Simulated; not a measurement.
# N6Mg6B2, r2SCAN: a self-consistent calculation at fixed positions

Program: an electronic-structure code (development build), plane waves with its own PAW datasets. The cell is a known structure type with other elements put in, at an estimated volume, with no exact symmetry. It was generated, and needn't be a real material.

## Input

Lengths are in Å, energies in eV and positions fractional. Keys for the starting density, mixing and convergence are left out.

```yaml
crystal:
  lattice:
    - [1.77909768, 3.00249454, 0.02933723]
    - [-1.7426078, 2.98143256, 0.02863875]
    - [0.00315874, 0.15142978, 15.27486957]
  atoms:
    - { symbol: "N", position: [0.354209, 0.334415, 0.245814] }
    - { symbol: "N", position: [0.656507, 0.655994, 0.748303] }
    - { symbol: "N", position: [0.993306, 0.002378, 0.081221] }
    - { symbol: "N", position: [0.010376, 0.010083, 0.58109] }
    - { symbol: "N", position: [0.018717, 0.980425, 0.413424] }
    - { symbol: "N", position: [0.008, 0.006511, 0.915587] }
    - { symbol: Mg, position: [0.341513, 0.317076, 0.119102] }
    - { symbol: Mg, position: [0.656648, 0.673379, 0.619003] }
    - { symbol: Mg, position: [0.342125, 0.32015, 0.374595] }
    - { symbol: Mg, position: [0.669455, 0.653076, 0.87655] }
    - { symbol: Mg, position: [0.971861, 0.991939, 0.254307] }
    - { symbol: Mg, position: [0.99927, 0.997833, 0.74875] }
    - { symbol: B, position: [0.996636, 0.013064, 0.998654] }
    - { symbol: B, position: [0.973127, 0.029464, 0.50219] }
kpoints:
  mp_grid: { grid: [6, 6, 2], shift: [0.0, 0.0, 0.5] }
magnetization:
  spin_polarized: false
scf:
  occupations: { method: fermi_dirac, width: 0.0136 }
  lower_state_search: "off"
hamiltonian:
  pseudopotentials: { kind: paw }
  xc: r2scan
basis:
  ecutwfc: 500
```

## Result

- Free energy: -14193.3682 eV per cell, -1013.8120 eV per atom (its zero depends on the PAW datasets)
- Energy extrapolated to zero smearing: -14193.3682 eV per cell
- Valence electrons: 96
- k-points at the start of the run: 36
- Spin: not polarised

Electrons near each atom are the smooth valence density's integral over a sphere (radii in Å: N 1.02, Mg 1.40, B 1.15). The spheres may overlap, only waves up to 11 Å⁻¹ are summed, and the values aren't ionic charges.

| Atom | Electrons |
|---|---|
| N 1 | 5.08 |
| N 2 | 5.07 |
| N 3 | 5.34 |
| N 4 | 5.41 |
| N 5 | 5.21 |
| N 6 | 5.34 |
| Mg 7 | 9.70 |
| Mg 8 | 9.66 |
| Mg 9 | 9.73 |
| Mg 10 | 9.69 |
| Mg 11 | 9.78 |
| Mg 12 | 9.71 |
| B 13 | 5.02 |
| B 14 | 4.86 |

Long-wave Fourier components of the smooth valence density, as the integral over the cell of the density times exp(-iG·r), in electrons:

| h k l | d, Å | Re | Im |
|---|---|---|---|
| 0 0 1 | 15.273 | -0.13 | -0.10 |
| 0 0 2 | 7.636 | -12.2 | 0.30 |
| 0 0 3 | 5.091 | 1.07 | 0.30 |
| 0 0 4 | 3.818 | -11.7 | -2.52 |
| 0 0 5 | 3.054 | -1.20 | 0.78 |
| 1 0 0 | 3.051 | 11.7 | 1.20 |
| 0 1 0 | 3.019 | 13.9 | -0.80 |
| 1 0 1 | 2.998 | -21.2 | 0.80 |
| 1 1 0 | 2.991 | 13.9 | 0.37 |
| 1 0 -1 | 2.986 | 21.5 | -0.49 |
| 0 1 1 | 2.967 | -23.5 | -2.14 |
| 0 1 -1 | 2.956 | 22.1 | 0.07 |
| 1 1 1 | 2.946 | 25.4 | 1.20 |
| 1 1 -1 | 2.925 | -25.6 | -0.55 |

This state isn't known to be the ground state.
